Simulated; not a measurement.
# Cl6K2Pd, PBE with spin-orbit coupling: a self-consistent calculation at fixed positions

Program: an electronic-structure code (development build), plane waves with its own PAW datasets. The cell is a known structure type with other elements put in, at an estimated volume. It was generated, and needn't be a real material.

## Input

Lengths are in Å, energies in eV and positions fractional. Keys for the starting density, mixing and convergence are left out.

```yaml
crystal:
  lattice:
    - [0.0, 4.890177, 4.890177]
    - [4.890177, 0.0, 4.890177]
    - [4.890177, 4.890177, 0.0]
  atoms:
    - { symbol: Cl, position: [0.76, 0.24, 0.24] }
    - { symbol: Cl, position: [0.24, 0.76, 0.24] }
    - { symbol: Cl, position: [0.24, 0.76, 0.76] }
    - { symbol: Cl, position: [0.76, 0.24, 0.76] }
    - { symbol: Cl, position: [0.24, 0.24, 0.76] }
    - { symbol: Cl, position: [0.76, 0.76, 0.24] }
    - { symbol: K, position: [0.25, 0.25, 0.25] }
    - { symbol: K, position: [0.75, 0.75, 0.75] }
    - { symbol: Pd, position: [0.0, 0.0, 0.0] }
kpoints:
  mp_grid: { grid: [3, 3, 3], shift: [0.0, 0.0, 0.0] }
magnetization:
  noncollinear: true
  spin_orbit: true
scf:
  occupations: { method: fermi_dirac }
hamiltonian:
  pseudopotentials: { kind: paw_fr }
  xc: pbe
basis:
  ecutwfc: 420
```

## Result

- Free energy: -16538.0454 eV per cell, -1837.5606 eV per atom (its zero depends on the PAW datasets)
- Energy extrapolated to zero smearing: -16538.0442 eV per cell
- Valence electrons: 78
- k-points at the start of the run: 4
- Spin: spinor wavefunctions, with every site's spin moment under 0.01 μB

Electrons near each atom are the smooth valence density's integral over a sphere (radii in Å: Cl 1.28, K 1.40, Pd 1.40). The spheres may overlap, only waves up to 11 Å⁻¹ are summed, and the values aren't ionic charges.

| Atom | Electrons |
|---|---|
| Cl 1 | 6.18 |
| Cl 2 | 6.18 |
| Cl 3 | 6.18 |
| Cl 4 | 6.18 |
| Cl 5 | 6.18 |
| Cl 6 | 6.18 |
| K 7 | 7.79 |
| K 8 | 7.79 |
| Pd 9 | 17.42 |

Long-wave Fourier components of the smooth valence density, as its integral over the cell times exp(-iG·r), in electrons:

| h k l | d, Å | Re | Im |
|---|---|---|---|
| 0 0 1 | 5.647 | 17.7 | 0.00 |
| 0 1 0 | 5.647 | 17.7 | 0.00 |
| 1 0 0 | 5.647 | 17.7 | 0.00 |
| 1 1 1 | 5.647 | 17.7 | 0.00 |
| 0 1 1 | 4.890 | 12.0 | 0.00 |
| 1 0 1 | 4.890 | 12.0 | 0.00 |
| 1 1 0 | 4.890 | 12.0 | 0.00 |
| 0 1 -1 | 3.458 | 15.5 | 0.00 |
| 1 0 -1 | 3.458 | 15.5 | 0.00 |
| 1 1 2 | 3.458 | 15.5 | 0.00 |
| 1 2 1 | 3.458 | 15.5 | 0.00 |
| 1 -1 0 | 3.458 | 15.5 | 0.00 |
| 2 1 1 | 3.458 | 15.5 | 0.00 |
| 0 1 2 | 2.949 | 10.9 | 0.00 |

This state isn't known to be the ground state.
